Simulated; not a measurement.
# Fe9Dy2, PBE: a self-consistent calculation at fixed positions

Program: an electronic-structure code (development build), plane waves with its own PAW datasets. The cell is a crystal's, with a point defect. It was generated, and needn't be a real material.

## Input

Lengths are in Å, energies in eV and positions fractional. Keys for the starting density, mixing and convergence are left out.

```yaml
crystal:
  lattice:
    - [2.446152, 4.165683, 0.116167]
    - [-2.46625, 4.177286, 0.061893]
    - [0.090826, 0.172038, 8.448574]
  atoms:
    - { symbol: Fe, position: [0.32416, 0.315784, 0.977882] }
    - { symbol: Fe, position: [0.334736, 0.32871, 0.509386] }
    - { symbol: Fe, position: [0.680111, 0.648799, 0.003846] }
    - { symbol: Fe, position: [0.642304, 0.667575, 0.513836] }
    - { symbol: Fe, position: [0.498109, 0.507837, 0.2414] }
    - { symbol: Fe, position: [0.464796, 0.011633, 0.243697] }
    - { symbol: Fe, position: [0.510919, 0.997877, 0.751707] }
    - { symbol: Fe, position: [0.010848, 0.47594, 0.243666] }
    - { symbol: Fe, position: [0.00221, 0.503386, 0.759483] }
    - { symbol: Dy, position: [0.020685, 0.963943, 0.99602] }
    - { symbol: Dy, position: [0.000748, 0.024067, 0.502822] }
kpoints:
  mp_grid: { grid: [4, 4, 2], shift: [0.0, 0.0, 0.0] }
magnetization:
  spin_polarized: false
scf:
  occupations: { method: fermi_dirac }
  lower_state_search: "off"
hamiltonian:
  pseudopotentials: { kind: paw }
  xc: pbe
basis:
  ecutwfc: 420
```

## Result

- Free energy: -61522.2519 eV per cell, -5592.9320 eV per atom (its zero depends on the PAW datasets)
- Energy extrapolated to zero smearing: -61521.2119 eV per cell
- Valence electrons: 184
- k-points at the start of the run: 20
- Spin: not polarised

Electrons near each atom are the smooth valence density's integral over a sphere (radii in Å: Fe 1.40, Dy 1.40). The spheres may overlap, only waves up to 11 Å⁻¹ are summed, and the values aren't ionic charges.

| Atom | Electrons |
|---|---|
| Fe 1 | 15.82 |
| Fe 2 | 15.70 |
| Fe 3 | 15.84 |
| Fe 4 | 15.62 |
| Fe 5 | 15.87 |
| Fe 6 | 15.87 |
| Fe 7 | 15.76 |
| Fe 8 | 15.87 |
| Fe 9 | 15.76 |
| Dy 10 | 18.02 |
| Dy 11 | 18.01 |

Long-wave Fourier components of the smooth valence density, as its integral over the cell times exp(-iG·r), in electrons:

| h k l | d, Å | Re | Im |
|---|---|---|---|
| 0 0 1 | 8.441 | 3.04 | -10.5 |
| 0 1 0 | 4.242 | -9.18 | -2.37 |
| 1 0 0 | 4.222 | -9.13 | -6.30 |
| 0 0 2 | 4.221 | 16.9 | -2.32 |
| 1 1 0 | 4.169 | -35.8 | -5.73 |
| 1 0 1 | 3.838 | 0.34 | 10.7 |
| 1 1 1 | 3.801 | -9.87 | -11.1 |
| 0 1 1 | 3.794 | -3.00 | 16.1 |
| 0 1 -1 | 3.787 | -0.70 | -7.50 |
| 1 0 -1 | 3.717 | 5.99 | -11.9 |
| 1 1 -1 | 3.677 | 1.83 | 16.9 |
| 1 0 2 | 3.046 | 17.5 | 3.89 |
| 1 1 2 | 3.030 | 32.7 | -2.25 |
| 0 1 2 | 2.995 | 17.3 | 2.42 |

This state isn't known to be the ground state.
